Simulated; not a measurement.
# Fe2O2, PBEsol +U: a self-consistent calculation at fixed positions

Program: an electronic-structure code (development build), plane waves with its own PAW datasets. The cell is a known structure type with other elements put in, at an estimated volume. It was generated, and needn't be a real material.

## Input

Lengths are in Å, energies in eV and positions fractional. Keys for the starting density, mixing and convergence are left out.

```yaml
crystal:
  lattice:
    - [4.29344553, 2.14672277, 2.14672277]
    - [2.14672277, 4.29344553, 2.14672277]
    - [2.14672277, 2.14672277, 4.29344553]
  symmetry: { detect: false, time_reversal: true }
  atoms:
    - { symbol: Fe, position: [0.0, 0.0, 0.0], spin: 4.0 }
    - { symbol: Fe, position: [0.5, 0.5, 0.5], spin: -4.0 }
    - { symbol: O, position: [0.25, 0.25, 0.25] }
    - { symbol: O, position: [0.75, 0.75, 0.75] }
kpoints:
  mp_grid: { grid: [7, 7, 7], shift: [0.0, 0.0, 0.0] }
magnetization:
  spin_polarized: true
scf:
  occupations: { method: gaussian, width: 0.0441 }
hamiltonian:
  pseudopotentials: { kind: paw }
  xc: pbesol
  hubbard:
    projectors: all-electron-ortho-atomic
    sites: [{ species: Fe, l: d, u_eff: 5.09 }]
basis:
  ecutwfc: 420
```

## Result

- Free energy: -10014.8679 eV per cell, -2503.7170 eV per atom (its zero depends on the PAW datasets)
- Energy extrapolated to zero smearing: -10014.8679 eV per cell
- Valence electrons: 44
- k-points at the start of the run: 172
- Spin: collinear
- Total spin moment of the cell: about 0.0 μB

Electrons near each atom are the smooth valence density's integral over a sphere (radii in Å: Fe 1.40, O 0.95). The spheres may overlap, only waves up to 11 Å⁻¹ are summed, and the values aren't ionic charges. The spin moments are the program's own, from other spheres that don't overlap.

| Atom | Electrons | Spin moment, μB |
|---|---|---|
| Fe 1 | 15.51 | 3.43 |
| Fe 2 | 15.51 | -3.43 |
| O 3 | 5.73 | 0.00 |
| O 4 | 5.73 | 0.00 |

Long-wave Fourier components of the smooth valence density, as its integral over the cell times exp(-iG·r), in electrons:

| h k l | d, Å | Re | Im |
|---|---|---|---|
| 2 2 2 | 2.479 | 12.5 | 0.00 |
| 1 1 0 | 2.479 | 12.4 | 0.00 |
| 0 1 1 | 2.479 | 12.4 | 0.00 |
| 1 0 1 | 2.479 | 12.3 | 0.00 |
| 1 2 1 | 2.147 | 24.7 | 0.00 |
| 2 1 1 | 2.147 | 24.6 | 0.00 |
| 1 1 2 | 2.147 | 24.6 | 0.00 |
| 2 2 1 | 1.970 | 0.21 | 0.00 |
| 1 2 2 | 1.970 | -0.21 | 0.00 |
| 2 2 3 | 1.653 | -0.26 | 0.00 |
| 3 2 2 | 1.653 | 0.26 | 0.00 |
| 2 3 3 | 1.518 | 16.1 | 0.00 |
| 3 2 3 | 1.518 | 15.9 | 0.00 |
| 3 3 2 | 1.518 | 16.1 | 0.00 |

This state isn't known to be the ground state.
